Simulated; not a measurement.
# C2H6, PBE: a self-consistent calculation at fixed positions

Program: an electronic-structure code (development build), plane waves with its own PAW datasets. The system is an isolated atom, molecule or cluster in a periodic box.

## Input

Lengths are in Å, energies in eV and positions fractional. Keys for the starting density, mixing and convergence are left out.

```yaml
crystal:
  lattice:
    - [14.042329, 0.0, 0.0]
    - [0.0, 14.436453, 0.0]
    - [0.0, 0.0, 13.647797]
  atoms:
    - { symbol: C, position: [0.541134023, 0.460120231, 0.518087547] }
    - { symbol: C, position: [0.485713562, 0.546953371, 0.491514104] }
    - { symbol: H, position: [0.583520849, 0.447770938, 0.461805201] }
    - { symbol: H, position: [0.587792153, 0.46178495, 0.575876004] }
    - { symbol: H, position: [0.494085168, 0.400954315, 0.526352366] }
    - { symbol: H, position: [0.412207847, 0.533906895, 0.541316696] }
    - { symbol: H, position: [0.449227304, 0.533104417, 0.424123996] }
    - { symbol: H, position: [0.513299899, 0.599045685, 0.505390183] }
kpoints:
  mp_grid: { grid: [1, 1, 1], shift: [0.0, 0.0, 0.0] }
magnetization:
  spin_polarized: false
scf:
  occupations: { method: fermi_dirac }
  lower_state_search: "off"
hamiltonian:
  pseudopotentials: { kind: paw }
  xc: pbe
basis:
  ecutwfc: 420
```

## Result

- Free energy: -596.4947 eV per cell, -74.5618 eV per atom (its zero depends on the PAW datasets)
- Energy extrapolated to zero smearing: -596.4947 eV per cell
- Valence electrons: 14
- k-points at the start of the run: 1
- Spin: not polarised

Electrons near each atom are the smooth valence density's integral over a sphere (radii in Å: C 1.06, H 0.66). The spheres may overlap, only waves up to 11 Å⁻¹ are summed, and the values aren't ionic charges.

| Atom | Electrons |
|---|---|
| C 1 | 4.84 |
| C 2 | 4.76 |
| H 3 | 1.03 |
| H 4 | 0.96 |
| H 5 | 0.89 |
| H 6 | 0.72 |
| H 7 | 0.90 |
| H 8 | 1.22 |

Long-wave Fourier components of the smooth valence density, as its integral over the cell times exp(-iG·r), in electrons:

| h k l | d, Å | Re | Im |
|---|---|---|---|
| 0 1 0 | 14.437 | -12.9 | 0.04 |
| 1 0 0 | 14.042 | -13.1 | 0.87 |
| 0 0 1 | 13.648 | -13.3 | 0.46 |
| 1 1 0 | 10.066 | 12.8 | -0.90 |
| 1 -1 0 | 10.066 | 11.3 | -0.71 |
| 0 1 1 | 9.918 | 12.6 | -0.46 |
| 0 1 -1 | 9.918 | 12.0 | 0.36 |
| 1 0 1 | 9.787 | 12.2 | -1.21 |
| 1 0 -1 | 9.787 | 12.7 | -0.44 |
| 1 1 1 | 8.101 | -12.3 | 1.25 |
| 1 1 -1 | 8.101 | -12.1 | 0.48 |
| 1 -1 1 | 8.101 | -10.3 | 0.97 |
| 1 -1 -1 | 8.101 | -11.3 | 0.36 |
| 0 2 0 | 7.218 | 10.1 | -0.06 |

This state isn't known to be the ground state.
